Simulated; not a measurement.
# Pb2Mn2Rh4, a composed functional: a self-consistent calculation at fixed positions

Program: an electronic-structure code (development build), plane waves with its own PAW datasets. The cell is strained, with displaced atoms. It was generated, and needn't be a real material.

## Input

Lengths are in Å, energies in eV and positions fractional. Keys for the starting density, mixing and convergence are left out.

```yaml
crystal:
  lattice:
    - [-3.036731, 6.497476, 3.373077]
    - [3.056309, 0.161387, 3.069881]
    - [3.216226, 3.33775, 0.00147]
  atoms:
    - { symbol: Pb, position: [0.276614, 0.729021, 0.504398] }
    - { symbol: Pb, position: [0.792363, 0.196615, 0.468363] }
    - { symbol: Mn, position: [0.016667, 0.977735, 0.987669] }
    - { symbol: Mn, position: [0.518065, 0.531206, 0.999529] }
    - { symbol: Rh, position: [0.149443, 0.341777, 0.219822] }
    - { symbol: Rh, position: [0.622375, 0.887035, 0.289629] }
    - { symbol: Rh, position: [0.370478, 0.160178, 0.657177] }
    - { symbol: Rh, position: [0.865749, 0.56695, 0.78107] }
kpoints:
  mp_grid: { grid: [3, 5, 5], shift: [0.5, 0.5, 0.0] }
magnetization:
  spin_polarized: false
scf:
  occupations: { method: gaussian, width: 0.0503 }
  lower_state_search: "off"
hamiltonian:
  pseudopotentials: { kind: paw }
  xc: { exchange: r2scan, correlation: pbe }
basis:
  ecutwfc: 500
```

## Result

- Free energy: -57298.2092 eV per cell, -7162.2762 eV per atom (its zero depends on the PAW datasets)
- Energy extrapolated to zero smearing: -57298.2028 eV per cell
- Valence electrons: 126
- k-points at the start of the run: 38
- Spin: not polarised

Electrons near each atom are the smooth valence density's integral over a sphere (radii in Å: Pb 1.40, Mn 1.40, Rh 1.40). The spheres may overlap, only waves up to 11 Å⁻¹ are summed, and the values aren't ionic charges.

| Atom | Electrons |
|---|---|
| Pb 1 | 12.52 |
| Pb 2 | 12.37 |
| Mn 3 | 14.34 |
| Mn 4 | 14.47 |
| Rh 5 | 16.40 |
| Rh 6 | 16.40 |
| Rh 7 | 16.59 |
| Rh 8 | 16.44 |

Long-wave Fourier components of the smooth valence density, as its integral over the cell times exp(-iG·r), in electrons:

| h k l | d, Å | Re | Im |
|---|---|---|---|
| 1 0 0 | 7.432 | -1.15 | -1.58 |
| 1 0 1 | 3.914 | 8.34 | 6.23 |
| 0 1 1 | 3.804 | -12.0 | -1.82 |
| 0 0 1 | 3.730 | 0.09 | -2.32 |
| 1 1 1 | 3.725 | 13.3 | -3.75 |
| 2 0 0 | 3.716 | 0.81 | 3.00 |
| 0 1 0 | 3.681 | -0.16 | -3.50 |
| 1 -1 0 | 3.484 | 9.43 | 5.70 |
| 2 0 1 | 3.246 | -6.45 | -11.6 |
| 1 1 0 | 3.139 | -6.90 | -5.05 |
| 1 -1 -1 | 3.125 | -7.81 | -3.28 |
| 2 1 1 | 2.998 | -0.60 | 6.00 |
| 1 0 -1 | 2.953 | 8.73 | 0.33 |
| 2 -1 0 | 2.805 | -2.99 | -10.4 |

This state isn't known to be the ground state.
